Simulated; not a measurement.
# Be, a composed functional: a self-consistent calculation at fixed positions

Program: an electronic-structure code (development build), plane waves with its own PAW datasets. The cell is a known structure type with other elements put in, then strained and with its atoms displaced. It was generated, and needn't be a real material.

## Input

Lengths are in Å, energies in eV and positions fractional. Keys for the starting density, mixing and convergence are left out.

```yaml
crystal:
  lattice:
    - [-1.504088, 1.498023, 1.511639]
    - [1.502893, -1.499537, 1.511958]
    - [1.508778, 1.504227, -1.513152]
  atoms:
    - { symbol: Be, position: [0.035836, 0.015295, 0.966374] }
kpoints:
  mp_grid: { grid: [8, 8, 8], shift: [0.0, 0.0, 0.5] }
magnetization:
  spin_polarized: false
scf:
  occupations: { method: fermi_dirac }
  lower_state_search: "off"
hamiltonian:
  pseudopotentials: { kind: paw }
  xc:
    exchange: { pbe: { weight: 1.0, kappa: 0.914, mu: 0.1335 } }
    correlation: pbe
basis:
  ecutwfc: 420
```

## Result

- Free energy: -89.5640 eV per cell, -89.5640 eV per atom (its zero depends on the PAW datasets)
- Energy extrapolated to zero smearing: -89.5576 eV per cell
- Valence electrons: 2
- k-points at the start of the run: 256
- Spin: not polarised

Electrons near each atom are the smooth valence density's integral over a sphere (radii in Å: Be 1.31). The spheres may overlap, only waves up to 11 Å⁻¹ are summed, and the values aren't ionic charges.

| Atom | Electrons |
|---|---|
| Be 1 | 1.42 |

Long-wave Fourier components of the smooth valence density, as its integral over the cell times exp(-iG·r), in electrons:

| h k l | d, Å | Re | Im |
|---|---|---|---|
| 1 0 -1 | 2.135 | 0.02 | -0.01 |
| 0 1 0 | 2.133 | 0.02 | 0.00 |
| 0 1 -1 | 2.131 | 0.02 | -0.01 |
| 0 0 1 | 2.130 | 0.03 | 0.01 |
| 1 0 0 | 2.129 | 0.02 | 0.00 |
| 1 -1 0 | 2.123 | 0.02 | 0.00 |
| 1 1 -1 | 1.512 | -0.03 | 0.02 |
| 1 -1 -1 | 1.506 | -0.04 | 0.01 |
| 1 -1 1 | 1.501 | -0.04 | 0.00 |
| 1 1 -2 | 1.234 | -0.02 | 0.02 |
| 1 1 0 | 1.232 | -0.03 | 0.01 |
| 0 2 -1 | 1.232 | -0.02 | 0.01 |
| 1 0 -2 | 1.232 | -0.02 | 0.02 |
| 2 0 -1 | 1.231 | -0.02 | 0.02 |

This state isn't known to be the ground state.
